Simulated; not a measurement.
# Ho2N6B2, PBE: a self-consistent calculation at fixed positions

Program: an electronic-structure code (development build), plane waves with its own PAW datasets. The cell is a known structure type with other elements put in, then strained and with its atoms displaced. It was generated, and needn't be a real material.

## Input

Lengths are in Å, energies in eV and positions fractional. Keys for the starting density, mixing and convergence are left out.

```yaml
crystal:
  lattice:
    - [2.581366, 4.456843, -0.006388]
    - [-2.553834, 4.440948, 0.013472]
    - [-2.584846, 1.47951, 5.666281]
  atoms:
    - { symbol: Ho, position: [0.020309, 0.005384, 0.988987], spin: 4.0 }
    - { symbol: Ho, position: [0.517745, 0.993759, 0.498568], spin: 4.0 }
    - { symbol: "N", position: [0.963457, 0.805945, 0.754647] }
    - { symbol: "N", position: [0.231035, 0.246297, 0.740056] }
    - { symbol: "N", position: [0.484216, 0.520482, 0.737731] }
    - { symbol: "N", position: [0.04172, 0.228228, 0.26108] }
    - { symbol: "N", position: [0.750895, 0.758718, 0.240154] }
    - { symbol: "N", position: [0.500297, 0.474845, 0.263653] }
    - { symbol: B, position: [0.24435, 0.470304, 0.74392] }
    - { symbol: B, position: [0.78948, 0.512703, 0.234422] }
kpoints:
  mp_grid: { grid: [4, 5, 3], shift: [0.5, 0.5, 0.5] }
magnetization:
  spin_polarized: true
scf:
  occupations: { method: fermi_dirac }
hamiltonian:
  pseudopotentials: { kind: paw }
  xc: pbe
basis:
  ecutwfc: 420
```

## Result

- Free energy: -25252.0251 eV per cell, -2525.2025 eV per atom (its zero depends on the PAW datasets)
- Energy extrapolated to zero smearing: -25251.8887 eV per cell
- Valence electrons: 78
- k-points at the start of the run: 30
- Spin: collinear
- Total spin moment of the cell: about 9.3 μB

Electrons near each atom are the smooth valence density's integral over a sphere (radii in Å: Ho 1.40, N 1.02, B 1.15). The spheres may overlap, only waves up to 11 Å⁻¹ are summed, and the values aren't ionic charges. The spin moments are the program's own, from other spheres that don't overlap.

| Atom | Electrons | Spin moment, μB |
|---|---|---|
| Ho 1 | 18.87 | 3.86 |
| Ho 2 | 18.89 | 3.88 |
| N 3 | 4.73 | 0.34 |
| N 4 | 5.26 | 0.09 |
| N 5 | 4.87 | -0.05 |
| N 6 | 5.00 | 0.17 |
| N 7 | 5.17 | -0.05 |
| N 8 | 4.69 | 0.32 |
| B 9 | 5.22 | 0.00 |
| B 10 | 5.48 | 0.00 |

Long-wave Fourier components of the smooth valence density, as its integral over the cell times exp(-iG·r), in electrons:

| h k l | d, Å | Re | Im |
|---|---|---|---|
| 0 0 1 | 5.655 | -0.86 | 1.11 |
| 1 0 0 | 4.307 | 0.84 | -0.89 |
| 1 1 0 | 4.302 | -1.37 | -1.25 |
| 0 1 1 | 4.299 | 0.28 | 1.52 |
| 1 0 -1 | 3.957 | 21.4 | -4.19 |
| 1 1 1 | 3.942 | 20.8 | -0.98 |
| 0 1 0 | 3.919 | 22.1 | -0.55 |
| 0 1 2 | 3.077 | 35.1 | 3.12 |
| 1 1 -1 | 3.067 | 34.4 | -5.07 |
| 1 0 1 | 3.064 | 35.9 | -1.35 |
| 0 0 2 | 2.828 | 4.00 | 1.58 |
| 1 0 -2 | 2.708 | -1.13 | -1.65 |
| 1 1 2 | 2.700 | 0.90 | 1.15 |
| 0 1 -1 | 2.685 | 0.58 | -1.47 |

This state isn't known to be the ground state. An open f shell has many self-consistent states, and a run often ends in a higher one.
